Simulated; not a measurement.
# CaSnB2O6, r2SCAN: a self-consistent calculation at fixed positions

Program: an electronic-structure code (development build), plane waves with its own PAW datasets. The cell is a slab in vacuum. It was generated, and needn't be a real material.

## Input

Lengths are in Å, energies in eV and positions fractional. Keys for the starting density, mixing and convergence are left out.

```yaml
crystal:
  lattice:
    - [5.051444, 0.0, 0.0]
    - [-0.457577, 8.033608, 0.0]
    - [0.0, 0.0, 19.28847731]
  atoms:
    - { symbol: Ca, position: [0.272613, 0.819441, 0.50765671] }
    - { symbol: Sn, position: [0.222017, 0.301824, 0.50313601] }
    - { symbol: B, position: [0.763104, 0.538057, 0.48941634] }
    - { symbol: B, position: [0.747802, 0.076208, 0.50306178] }
    - { symbol: O, position: [0.553608, 0.439041, 0.55154268] }
    - { symbol: O, position: [0.04036, 0.525433, 0.50282014] }
    - { symbol: O, position: [0.623882, 0.659372, 0.44845732] }
    - { symbol: O, position: [0.922359, 0.170108, 0.46978598] }
    - { symbol: O, position: [0.475245, 0.078235, 0.5093444] }
    - { symbol: O, position: [0.847645, 0.96245, 0.55108667] }
kpoints:
  mp_grid: { grid: [4, 3, 1], shift: [0.0, 0.0, 0.0] }
magnetization:
  spin_polarized: false
scf:
  occupations: { method: fermi_dirac }
hamiltonian:
  pseudopotentials: { kind: paw }
  xc: r2scan
basis:
  ecutwfc: 500
```

## Result

- Free energy: -11586.7040 eV per cell, -1158.6704 eV per atom (its zero depends on the PAW datasets)
- Energy extrapolated to zero smearing: -11586.6992 eV per cell
- Valence electrons: 66
- k-points at the start of the run: 7
- Spin: not polarised

Electrons near each atom are the smooth valence density's integral over a sphere (radii in Å: Ca 1.40, Sn 1.40, B 1.15, O 0.95). The spheres may overlap, only waves up to 11 Å⁻¹ are summed, and the values aren't ionic charges.

| Atom | Electrons |
|---|---|
| Ca 1 | 8.27 |
| Sn 2 | 12.27 |
| B 3 | 3.76 |
| B 4 | 5.48 |
| O 5 | 5.54 |
| O 6 | 5.81 |
| O 7 | 5.69 |
| O 8 | 6.01 |
| O 9 | 5.84 |
| O 10 | 5.76 |

Long-wave Fourier components of the smooth valence density, as its integral over the cell times exp(-iG·r), in electrons:

| h k l | d, Å | Re | Im |
|---|---|---|---|
| 0 0 1 | 19.288 | -64.1 | 1.86 |
| 0 0 2 | 9.644 | 58.6 | -3.46 |
| 0 1 0 | 8.034 | -1.16 | -7.12 |
| 0 1 1 | 7.416 | 2.04 | 8.30 |
| 0 1 -1 | 7.416 | 0.03 | 6.04 |
| 0 0 3 | 6.429 | -50.5 | 4.57 |
| 0 1 2 | 6.173 | -2.49 | -9.38 |
| 0 1 -2 | 6.173 | 1.07 | -5.23 |
| 1 0 0 | 5.043 | -0.39 | -3.06 |
| 0 1 3 | 5.020 | 2.41 | 10.1 |
| 0 1 -3 | 5.020 | -1.89 | 4.75 |
| 1 0 1 | 4.879 | 0.55 | 3.09 |
| 1 0 -1 | 4.879 | -0.27 | 4.22 |
| 0 0 4 | 4.822 | 41.1 | -5.11 |

This state isn't known to be the ground state.
